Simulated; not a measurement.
# NH2, PBE: a self-consistent calculation at fixed positions

Program: an electronic-structure code (development build), plane waves with its own PAW datasets. The system is an isolated atom, molecule or cluster in a periodic box.

## Input

Lengths are in Å, energies in eV and positions fractional. Keys for the starting density, mixing and convergence are left out.

```yaml
crystal:
  lattice:
    - [9.356386, 0.0, 0.0]
    - [0.0, 8.676513, 0.0]
    - [0.0, 0.0, 8.805515]
  atoms:
    - { symbol: "N", position: [0.51851157, 0.469318988, 0.466029143], spin: 1.0 }
    - { symbol: H, position: [0.57323185, 0.530681012, 0.54675081], spin: 0.0 }
    - { symbol: H, position: [0.42676815, 0.529877829, 0.45324919], spin: 0.0 }
kpoints:
  mp_grid: { grid: [1, 1, 1], shift: [0.0, 0.0, 0.0] }
magnetization:
  spin_polarized: true
scf:
  occupations: { method: gaussian, width: 0.1065 }
hamiltonian:
  pseudopotentials: { kind: paw }
  xc: pbe
basis:
  ecutwfc: 420
```

## Result

- Free energy: -414.1110 eV per cell, -138.0370 eV per atom (its zero depends on the PAW datasets)
- Energy extrapolated to zero smearing: -414.1110 eV per cell
- Valence electrons: 7
- k-points at the start of the run: 1
- Spin: collinear
- Total spin moment of the cell: about 1.0 μB

Electrons near each atom are the smooth valence density's integral over a sphere (radii in Å: N 1.02, H 0.66). The spheres may overlap, only waves up to 11 Å⁻¹ are summed, and the values aren't ionic charges. The spin moments are the program's own, from other spheres that don't overlap.

| Atom | Electrons | Spin moment, μB |
|---|---|---|
| N 1 | 4.96 | 0.24 |
| H 2 | 0.96 | -0.01 |
| H 3 | 0.98 | 0.00 |

Long-wave Fourier components of the smooth valence density, as its integral over the cell times exp(-iG·r), in electrons:

| h k l | d, Å | Re | Im |
|---|---|---|---|
| 1 0 0 | 9.356 | -6.48 | 0.61 |
| 0 0 1 | 8.806 | -6.44 | -1.11 |
| 0 1 0 | 8.677 | -6.46 | -0.74 |
| 1 0 1 | 6.412 | 5.93 | 0.48 |
| 1 0 -1 | 6.412 | 6.01 | -1.61 |
| 1 1 0 | 6.362 | 6.12 | 0.15 |
| 1 -1 0 | 6.362 | 5.86 | -1.28 |
| 0 1 1 | 6.180 | 5.72 | 1.69 |
| 0 1 -1 | 6.180 | 6.19 | -0.34 |
| 1 1 1 | 5.157 | -5.38 | -1.16 |
| 1 1 -1 | 5.157 | -5.92 | 0.88 |
| 1 -1 1 | 5.157 | -5.59 | 0.27 |
| 1 -1 -1 | 5.157 | -5.23 | 2.07 |
| 2 0 0 | 4.678 | 5.17 | -1.05 |

This state isn't known to be the ground state.
